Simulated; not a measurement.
# Sr8S7, PBE: a self-consistent calculation at fixed positions

Program: an electronic-structure code (development build), plane waves with its own PAW datasets. The cell is a crystal's, with a point defect. It was generated, and needn't be a real material.

## Input

Lengths are in Å, energies in eV and positions fractional. Keys for the starting density, mixing and convergence are left out.

```yaml
crystal:
  lattice:
    - [0.0, 5.98812134, 5.98812134]
    - [5.98812134, 0.0, 5.98812134]
    - [5.98812134, 5.98812134, 0.0]
  atoms:
    - { symbol: Sr, position: [0.0, 0.0, 0.0] }
    - { symbol: Sr, position: [0.011061283, 0.011061283, 0.488938717], spin: 0.1667 }
    - { symbol: Sr, position: [0.011061283, 0.488938717, 0.011061283], spin: 0.1667 }
    - { symbol: Sr, position: [0.011061283, 0.488938717, 0.488938717], spin: 0.1667 }
    - { symbol: Sr, position: [0.488938717, 0.011061283, 0.011061283], spin: 0.1667 }
    - { symbol: Sr, position: [0.488938717, 0.011061283, 0.488938717], spin: 0.1667 }
    - { symbol: Sr, position: [0.488938717, 0.488938717, 0.011061283], spin: 0.1667 }
    - { symbol: Sr, position: [0.5, 0.5, 0.5] }
    - { symbol: S, position: [0.25, 0.25, 0.25] }
    - { symbol: S, position: [0.25, 0.25, 0.75] }
    - { symbol: S, position: [0.25, 0.75, 0.25] }
    - { symbol: S, position: [0.25, 0.75, 0.75] }
    - { symbol: S, position: [0.75, 0.25, 0.25] }
    - { symbol: S, position: [0.75, 0.25, 0.75] }
    - { symbol: S, position: [0.75, 0.75, 0.25] }
kpoints:
  mp_grid: { grid: [3, 3, 3], shift: [0.0, 0.0, 0.0] }
magnetization:
  spin_polarized: true
scf:
  occupations: { method: fermi_dirac }
hamiltonian:
  pseudopotentials: { kind: paw }
  xc: pbe
basis:
  ecutwfc: 420
total_charge: 1
```

## Result

- Free energy: -34705.7759 eV per cell, -2313.7184 eV per atom (its zero depends on the PAW datasets)
- Energy extrapolated to zero smearing: -34705.7667 eV per cell
- Valence electrons: 121
- k-points at the start of the run: 4
- Spin: collinear
- Total spin moment of the cell: about 1.0 μB

Electrons near each atom are the smooth valence density's integral over a sphere (radii in Å: Sr 1.40, S 1.32). The spheres may overlap, only waves up to 11 Å⁻¹ are summed, and the values aren't ionic charges. The spin moments are the program's own, from other spheres that don't overlap.

| Atom | Electrons | Spin moment, μB |
|---|---|---|
| Sr 1 | 8.04 | 0.00 |
| Sr 2 | 8.03 | 0.02 |
| Sr 3 | 8.03 | 0.02 |
| Sr 4 | 8.03 | 0.02 |
| Sr 5 | 8.03 | 0.02 |
| Sr 6 | 8.03 | 0.02 |
| Sr 7 | 8.03 | 0.02 |
| Sr 8 | 8.04 | 0.00 |
| S 9 | 5.46 | 0.01 |
| S 10 | 5.35 | 0.01 |
| S 11 | 5.35 | 0.01 |
| S 12 | 5.35 | 0.01 |
| S 13 | 5.35 | 0.01 |
| S 14 | 5.35 | 0.01 |
| S 15 | 5.35 | 0.01 |

Long-wave Fourier components of the smooth valence density, as its integral over the cell times exp(-iG·r), in electrons:

| h k l | d, Å | Re | Im |
|---|---|---|---|
| 0 1 0 | 6.915 | 0.00 | -8.72 |
| 1 0 0 | 6.915 | 0.00 | -8.72 |
| 0 0 1 | 6.915 | 0.00 | -8.72 |
| 1 1 1 | 6.915 | 0.00 | 8.72 |
| 0 1 1 | 5.988 | 5.06 | 0.00 |
| 1 0 1 | 5.988 | 5.06 | 0.00 |
| 1 1 0 | 5.988 | 5.06 | 0.00 |
| 0 1 -1 | 4.234 | -3.88 | 0.00 |
| 1 0 -1 | 4.234 | -3.88 | 0.00 |
| 1 1 2 | 4.234 | -3.88 | 0.00 |
| 1 2 1 | 4.234 | -3.88 | 0.00 |
| 1 -1 0 | 4.234 | -3.88 | 0.00 |
| 2 1 1 | 4.234 | -3.88 | 0.00 |
| 0 2 1 | 3.611 | 0.00 | 2.75 |

This state isn't known to be the ground state.
